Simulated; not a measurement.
# O2S6Na6P2, r2SCAN: a self-consistent calculation at fixed positions

Program: an electronic-structure code (development build), plane waves with its own PAW datasets. The cell is a slab in vacuum. It was generated, and needn't be a real material.

## Input

Lengths are in Å, energies in eV and positions fractional. Keys for the starting density, mixing and convergence are left out.

```yaml
crystal:
  lattice:
    - [9.571994, 0.0, 0.0]
    - [-1.205258, 7.287115, 0.0]
    - [0.0, 0.0, 12.104957]
  atoms:
    - { symbol: O, position: [0.491029, 0.148649, 0.307278] }
    - { symbol: O, position: [0.943366, 0.747015, 0.248574] }
    - { symbol: S, position: [0.24766, 0.304099, 0.362121] }
    - { symbol: S, position: [0.310171, 0.603844, 0.080067] }
    - { symbol: Na, position: [0.062282, 0.028251, 0.247187] }
    - { symbol: Na, position: [0.472744, 0.903567, 0.222083] }
    - { symbol: Na, position: [0.810754, 0.656847, 0.103047] }
    - { symbol: Na, position: [0.721646, 0.258138, 0.34364] }
    - { symbol: S, position: [0.67762, 0.960363, 0.013442] }
    - { symbol: S, position: [0.232902, 0.052674, 0.074871] }
    - { symbol: S, position: [0.89221, 0.283048, 0.162923] }
    - { symbol: S, position: [0.633228, 0.619952, 0.304876] }
    - { symbol: P, position: [0.771707, 0.196893, 0.020159] }
    - { symbol: P, position: [0.831667, 0.707174, 0.365786] }
    - { symbol: Na, position: [0.09585, 0.587074, 0.246232] }
    - { symbol: Na, position: [0.465635, 0.350167, 0.166446] }
kpoints:
  mp_grid: { grid: [2, 3, 1], shift: [0.5, 0.5, 0.0] }
magnetization:
  spin_polarized: false
scf:
  occupations: { method: fermi_dirac, width: 0.1223 }
  lower_state_search: "off"
hamiltonian:
  pseudopotentials: { kind: paw }
  xc: r2scan
basis:
  ecutwfc: 500
```

## Result

- Free energy: -17022.3499 eV per cell, -1063.8969 eV per atom (its zero depends on the PAW datasets)
- Energy extrapolated to zero smearing: -17022.0383 eV per cell
- Valence electrons: 112
- k-points at the start of the run: 3
- Spin: not polarised

Electrons near each atom are the smooth valence density's integral over a sphere (radii in Å: O 0.95, S 1.32, Na 1.40, P 1.39). The spheres may overlap, only waves up to 11 Å⁻¹ are summed, and the values aren't ionic charges.

| Atom | Electrons |
|---|---|
| O 1 | 5.43 |
| O 2 | 5.70 |
| S 3 | 4.90 |
| S 4 | 4.96 |
| Na 5 | 8.37 |
| Na 6 | 8.36 |
| Na 7 | 8.25 |
| Na 8 | 8.26 |
| S 9 | 5.60 |
| S 10 | 4.92 |
| S 11 | 5.38 |
| S 12 | 5.38 |
| P 13 | 5.01 |
| P 14 | 4.86 |
| Na 15 | 8.42 |
| Na 16 | 8.28 |

Long-wave Fourier components of the smooth valence density, as the integral over the cell of the density times exp(-iG·r), in electrons:

| h k l | d, Å | Re | Im |
|---|---|---|---|
| 0 0 1 | 12.105 | 21.1 | -82.1 |
| 1 0 0 | 9.444 | -1.20 | 10.6 |
| 1 0 1 | 7.446 | 2.96 | 0.57 |
| 1 0 -1 | 7.446 | -4.22 | 2.49 |
| 0 1 0 | 7.287 | 0.91 | -3.25 |
| 1 -1 0 | 6.287 | -1.03 | -13.2 |
| 0 1 1 | 6.243 | 2.33 | 6.87 |
| 0 1 -1 | 6.243 | 4.68 | 2.87 |
| 0 0 2 | 6.053 | -32.0 | -9.79 |
| 1 -1 1 | 5.579 | -16.6 | 4.63 |
| 1 -1 -1 | 5.579 | 14.1 | 3.96 |
| 1 1 0 | 5.362 | -7.10 | 9.17 |
| 1 0 2 | 5.096 | -9.81 | 3.65 |
| 1 0 -2 | 5.096 | 1.84 | 6.86 |

This state isn't known to be the ground state.
